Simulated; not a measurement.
# Y, r2SCAN: a self-consistent calculation at fixed positions

Program: an electronic-structure code (development build), plane waves with its own PAW datasets. The system is an isolated atom, molecule or cluster in a periodic box.

## Input

Lengths are in Å, energies in eV and positions fractional. Keys for the starting density, mixing and convergence are left out.

```yaml
crystal:
  lattice:
    - [9.34421, 0.0, 0.0]
    - [0.0, 9.446632, 0.0]
    - [0.0, 0.0, 9.960703]
  atoms:
    - { symbol: "Y", position: [0.5, 0.5, 0.5], spin: 1.0 }
kpoints:
  mp_grid: { grid: [1, 1, 1], shift: [0.0, 0.0, 0.0] }
magnetization:
  spin_polarized: true
scf:
  occupations: { method: fermi_dirac }
hamiltonian:
  pseudopotentials: { kind: paw }
  xc: r2scan
basis:
  ecutwfc: 500
```

## Result

- Free energy: -3855.6841 eV per cell, -3855.6841 eV per atom (its zero depends on the PAW datasets)
- Energy extrapolated to zero smearing: -3855.6822 eV per cell
- Valence electrons: 11
- k-points at the start of the run: 1
- Spin: collinear
- Total spin moment of the cell: about 1.0 μB

Electrons near each atom are the smooth valence density's integral over a sphere (radii in Å: Y 1.40). The spheres may overlap, only waves up to 11 Å⁻¹ are summed, and the values aren't ionic charges. The spin moments are the program's own, from other spheres that don't overlap.

| Atom | Electrons | Spin moment, μB |
|---|---|---|
| Y 1 | 8.74 | 1.00 |

Long-wave Fourier components of the smooth valence density, as its integral over the cell times exp(-iG·r), in electrons:

| h k l | d, Å | Re | Im |
|---|---|---|---|
| 0 0 1 | 9.961 | -9.96 | 0.00 |
| 0 1 0 | 9.447 | -9.86 | 0.00 |
| 1 0 0 | 9.344 | -9.83 | 0.00 |
| 0 1 1 | 6.854 | 9.04 | 0.00 |
| 0 1 -1 | 6.854 | 9.04 | 0.00 |
| 1 0 1 | 6.815 | 8.99 | 0.00 |
| 1 0 -1 | 6.815 | 8.99 | 0.00 |
| 1 1 0 | 6.643 | 8.93 | 0.00 |
| 1 -1 0 | 6.643 | 8.93 | 0.00 |
| 1 1 1 | 5.527 | -8.24 | 0.00 |
| 1 1 -1 | 5.527 | -8.24 | 0.00 |
| 1 -1 1 | 5.527 | -8.24 | 0.00 |
| 1 -1 -1 | 5.527 | -8.24 | 0.00 |
| 0 0 2 | 4.980 | 7.87 | 0.00 |

This state isn't known to be the ground state.
